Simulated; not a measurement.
# Lu2, PBE: a self-consistent calculation at fixed positions

Program: an electronic-structure code (development build), plane waves with its own PAW datasets. The cell is a known structure type with other elements put in, at an estimated volume. It was generated, and needn't be a real material.

## Input

Lengths are in Å, energies in eV and positions fractional. Keys for the starting density, mixing and convergence are left out.

```yaml
crystal:
  lattice:
    - [3.376106, 0.0, 0.0]
    - [-1.688053, 2.923795, 0.0]
    - [0.0, 0.0, 5.369272]
  atoms:
    - { symbol: Lu, position: [0.33333, 0.66667, 0.25] }
    - { symbol: Lu, position: [0.66666, 0.33333, 0.75] }
kpoints:
  mp_grid: { grid: [6, 6, 4], shift: [0.0, 0.0, 0.5] }
magnetization:
  spin_polarized: false
scf:
  occupations: { method: gaussian, width: 0.1375 }
  lower_state_search: "off"
hamiltonian:
  pseudopotentials: { kind: paw }
  xc: pbe
basis:
  ecutwfc: 420
```

## Result

- Free energy: -29464.7972 eV per cell, -14732.3986 eV per atom (its zero depends on the PAW datasets)
- Energy extrapolated to zero smearing: -29464.7852 eV per cell
- Valence electrons: 50
- k-points at the start of the run: 14
- Spin: not polarised

Electrons near each atom are the smooth valence density's integral over a sphere (radii in Å: Lu 1.40). The spheres may overlap, only waves up to 11 Å⁻¹ are summed, and the values aren't ionic charges.

| Atom | Electrons |
|---|---|
| Lu 1 | 22.95 |
| Lu 2 | 22.95 |

Long-wave Fourier components of the smooth valence density, as its integral over the cell times exp(-iG·r), in electrons:

| h k l | d, Å | Re | Im |
|---|---|---|---|
| 0 1 0 | 2.924 | -16.9 | 0.00 |
| 1 0 0 | 2.924 | -16.9 | 0.00 |
| 1 -1 0 | 2.924 | -16.9 | 0.00 |
| 0 0 2 | 2.685 | -31.9 | 0.00 |
| 0 1 1 | 2.568 | 26.8 | 0.00 |
| 0 1 -1 | 2.568 | -26.8 | 0.00 |
| 1 0 1 | 2.568 | -26.8 | 0.00 |
| 1 0 -1 | 2.568 | 26.8 | 0.00 |
| 1 -1 1 | 2.568 | 26.8 | 0.00 |
| 1 -1 -1 | 2.568 | -26.8 | 0.00 |
| 0 1 2 | 1.978 | 12.5 | 0.00 |
| 0 1 -2 | 1.978 | 12.5 | 0.00 |
| 1 0 2 | 1.978 | 12.5 | 0.00 |
| 1 0 -2 | 1.978 | 12.5 | 0.00 |

This state isn't known to be the ground state.
